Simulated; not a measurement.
# BO2Cl, PBE: a self-consistent calculation at fixed positions

Program: an electronic-structure code (development build), plane waves with its own PAW datasets. The system is an isolated atom, molecule or cluster in a periodic box.

## Input

Lengths are in Å, energies in eV and positions fractional. Keys for the starting density, mixing and convergence are left out.

```yaml
crystal:
  lattice:
    - [12.378383, 0.0, 0.0]
    - [0.0, 13.113386, 0.0]
    - [0.0, 0.0, 12.225666]
  atoms:
    - { symbol: B, position: [0.506728832, 0.479137695, 0.50097763] }
    - { symbol: O, position: [0.430633214, 0.463710887, 0.56398752] }
    - { symbol: O, position: [0.538767862, 0.406496289, 0.43601248] }
    - { symbol: Cl, position: [0.569366786, 0.593503711, 0.503958565] }
kpoints:
  mp_grid: { grid: [1, 1, 1], shift: [0.0, 0.0, 0.0] }
magnetization:
  spin_polarized: false
scf:
  occupations: { method: gaussian, width: 0.1028 }
  lower_state_search: "off"
hamiltonian:
  pseudopotentials: { kind: paw }
  xc: pbe
basis:
  ecutwfc: 420
```

## Result

- Free energy: -2366.9087 eV per cell, -591.7272 eV per atom (its zero depends on the PAW datasets)
- Energy extrapolated to zero smearing: -2366.9041 eV per cell
- Valence electrons: 22
- k-points at the start of the run: 1
- Spin: not polarised

Electrons near each atom are the smooth valence density's integral over a sphere (radii in Å: B 1.15, O 0.95, Cl 1.28). The spheres may overlap, only waves up to 11 Å⁻¹ are summed, and the values aren't ionic charges.

| Atom | Electrons |
|---|---|
| B 1 | 5.87 |
| O 2 | 5.69 |
| O 3 | 5.60 |
| Cl 4 | 6.30 |

Long-wave Fourier components of the smooth valence density, as its integral over the cell times exp(-iG·r), in electrons:

| h k l | d, Å | Re | Im |
|---|---|---|---|
| 0 1 0 | 13.113 | -19.1 | -1.39 |
| 1 0 0 | 12.378 | -19.9 | 1.81 |
| 0 0 1 | 12.226 | -20.3 | 0.18 |
| 1 1 0 | 9.002 | 16.0 | 0.43 |
| 1 -1 0 | 9.002 | 18.5 | -2.62 |
| 0 1 1 | 8.942 | 16.7 | 0.56 |
| 0 1 -1 | 8.942 | 18.4 | 1.54 |
| 1 0 1 | 8.698 | 19.9 | -1.80 |
| 1 0 -1 | 8.698 | 16.9 | -1.80 |
| 1 1 1 | 7.249 | -15.3 | -0.34 |
| 1 1 -1 | 7.249 | -14.2 | 0.19 |
| 1 -1 1 | 7.249 | -19.3 | 3.19 |
| 1 -1 -1 | 7.249 | -15.0 | 1.45 |
| 0 2 0 | 6.557 | 11.8 | 2.89 |

This state isn't known to be the ground state.
